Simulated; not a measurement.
# WSr2O6Co, PBE: a self-consistent calculation at fixed positions

Program: an electronic-structure code (development build), plane waves with its own PAW datasets. The cell is strained, with displaced atoms. It was generated, and needn't be a real material.

## Input

Lengths are in Å, energies in eV and positions fractional. Keys for the starting density, mixing and convergence are left out.

```yaml
crystal:
  lattice:
    - [0.064704, 4.021342, 4.102261]
    - [4.108369, 0.048297, 4.118668]
    - [4.176633, 4.106013, -0.019967]
  atoms:
    - { symbol: W, position: [0.997825, 0.993948, 0.994415] }
    - { symbol: Sr, position: [0.250299, 0.256201, 0.234366] }
    - { symbol: Sr, position: [0.746987, 0.760104, 0.75236] }
    - { symbol: O, position: [0.77423, 0.239744, 0.217029] }
    - { symbol: O, position: [0.252497, 0.750732, 0.258211] }
    - { symbol: O, position: [0.238558, 0.746023, 0.771655] }
    - { symbol: O, position: [0.749149, 0.257066, 0.748909] }
    - { symbol: O, position: [0.257023, 0.269399, 0.733666] }
    - { symbol: O, position: [0.734269, 0.747902, 0.26101] }
    - { symbol: Co, position: [0.523082, 0.504615, 0.477006] }
kpoints:
  mp_grid: { grid: [4, 4, 4], shift: [0.5, 0.5, 0.0] }
magnetization:
  spin_polarized: false
scf:
  occupations: { method: fermi_dirac }
  lower_state_search: "off"
hamiltonian:
  pseudopotentials: { kind: paw }
  xc: pbe
basis:
  ecutwfc: 420
```

## Result

- Free energy: -26010.2692 eV per cell, -2601.0269 eV per atom (its zero depends on the PAW datasets)
- Energy extrapolated to zero smearing: -26010.2022 eV per cell
- Valence electrons: 87
- k-points at the start of the run: 32
- Spin: not polarised

Electrons near each atom are the smooth valence density's integral over a sphere (radii in Å: W 1.40, Sr 1.40, O 0.95, Co 1.39). The spheres may overlap, only waves up to 11 Å⁻¹ are summed, and the values aren't ionic charges.

| Atom | Electrons |
|---|---|
| W 1 | 12.74 |
| Sr 2 | 7.96 |
| Sr 3 | 7.96 |
| O 4 | 5.68 |
| O 5 | 5.63 |
| O 6 | 5.67 |
| O 7 | 5.66 |
| O 8 | 5.59 |
| O 9 | 5.66 |
| Co 10 | 16.92 |

Long-wave Fourier components of the smooth valence density, as its integral over the cell times exp(-iG·r), in electrons:

| h k l | d, Å | Re | Im |
|---|---|---|---|
| 0 0 1 | 4.789 | -2.92 | -1.66 |
| 1 1 1 | 4.758 | -5.26 | 1.30 |
| 0 1 0 | 4.683 | -5.08 | 0.82 |
| 1 0 0 | 4.657 | -4.19 | 2.12 |
| 1 1 0 | 4.120 | 21.2 | -1.40 |
| 0 1 1 | 4.109 | 21.6 | 0.73 |
| 1 0 1 | 4.038 | 21.4 | 0.52 |
| 1 1 2 | 2.928 | 19.5 | 2.71 |
| 1 0 -1 | 2.910 | 19.1 | -3.27 |
| 1 2 1 | 2.908 | 19.2 | -1.17 |
| 0 1 -1 | 2.897 | 18.9 | -2.21 |
| 2 1 1 | 2.871 | 18.8 | -1.02 |
| 1 -1 0 | 2.834 | 18.7 | 0.21 |
| 0 1 2 | 2.499 | -10.1 | -2.61 |

This state isn't known to be the ground state.
